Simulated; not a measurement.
# S8Sc4Cd2, PBE: a self-consistent calculation at fixed positions

Program: an electronic-structure code (development build), plane waves with its own PAW datasets. The cell is a known structure type with other elements put in, then strained and with its atoms displaced. It was generated, and needn't be a real material.

## Input

Lengths are in Å, energies in eV and positions fractional. Keys for the starting density, mixing and convergence are left out.

```yaml
crystal:
  lattice:
    - [-0.039447, 5.342158, 5.332511]
    - [5.241528, 0.073269, 5.219795]
    - [5.292381, 5.280295, 0.022416]
  atoms:
    - { symbol: S, position: [0.44569, 0.364705, 0.331366] }
    - { symbol: S, position: [0.405518, 0.858104, 0.852105] }
    - { symbol: S, position: [0.360941, 0.414194, 0.8434] }
    - { symbol: S, position: [0.875744, 0.412946, 0.830231] }
    - { symbol: S, position: [0.858375, 0.377506, 0.37496] }
    - { symbol: S, position: [0.902822, 0.857639, 0.848092] }
    - { symbol: S, position: [0.355851, 0.879531, 0.427182] }
    - { symbol: S, position: [0.829224, 0.906016, 0.370768] }
    - { symbol: Sc, position: [0.611934, 0.608465, 0.626116] }
    - { symbol: Sc, position: [0.103688, 0.606948, 0.620747] }
    - { symbol: Sc, position: [0.684936, 0.635647, 0.112893] }
    - { symbol: Sc, position: [0.632081, 0.095496, 0.651659] }
    - { symbol: Cd, position: [0.98039, 0.994506, 0.031074] }
    - { symbol: Cd, position: [0.246174, 0.318198, 0.188958] }
kpoints:
  mp_grid: { grid: [3, 3, 3], shift: [0.0, 0.0, 0.0] }
magnetization:
  spin_polarized: false
scf:
  occupations: { method: fermi_dirac }
  lower_state_search: "off"
hamiltonian:
  pseudopotentials: { kind: paw }
  xc: pbe
basis:
  ecutwfc: 420
```

## Result

- Free energy: -32285.9016 eV per cell, -2306.1358 eV per atom (its zero depends on the PAW datasets)
- Energy extrapolated to zero smearing: -32285.9001 eV per cell
- Valence electrons: 132
- k-points at the start of the run: 14
- Spin: not polarised

Electrons near each atom are the smooth valence density's integral over a sphere (radii in Å: S 1.32, Sc 1.40, Cd 1.40). The spheres may overlap, only waves up to 11 Å⁻¹ are summed, and the values aren't ionic charges.

| Atom | Electrons |
|---|---|
| S 1 | 5.35 |
| S 2 | 5.39 |
| S 3 | 5.75 |
| S 4 | 5.56 |
| S 5 | 5.53 |
| S 6 | 5.57 |
| S 7 | 5.33 |
| S 8 | 5.68 |
| Sc 9 | 9.81 |
| Sc 10 | 9.67 |
| Sc 11 | 9.67 |
| Sc 12 | 9.61 |
| Cd 13 | 19.07 |
| Cd 14 | 19.08 |

Long-wave Fourier components of the smooth valence density, as the integral over the cell of the density times exp(-iG·r), in electrons:

| h k l | d, Å | Re | Im |
|---|---|---|---|
| 1 0 0 | 6.174 | 6.38 | 2.38 |
| 1 1 1 | 6.113 | 4.31 | 6.83 |
| 0 0 1 | 6.078 | 9.63 | -2.75 |
| 0 1 0 | 6.000 | -3.78 | -0.64 |
| 0 1 1 | 5.286 | -4.82 | -2.12 |
| 1 0 1 | 5.273 | 4.94 | -8.19 |
| 1 1 0 | 5.263 | -2.72 | 9.76 |
| 2 1 1 | 3.774 | 29.5 | -5.55 |
| 1 0 -1 | 3.762 | 28.1 | 0.64 |
| 1 1 2 | 3.738 | 28.3 | 0.76 |
| 1 -1 0 | 3.729 | 27.7 | 6.44 |
| 1 2 1 | 3.698 | 27.9 | -9.32 |
| 0 1 -1 | 3.678 | 26.4 | -5.66 |
| 2 1 0 | 3.212 | 24.5 | 21.9 |

This state isn't known to be the ground state.
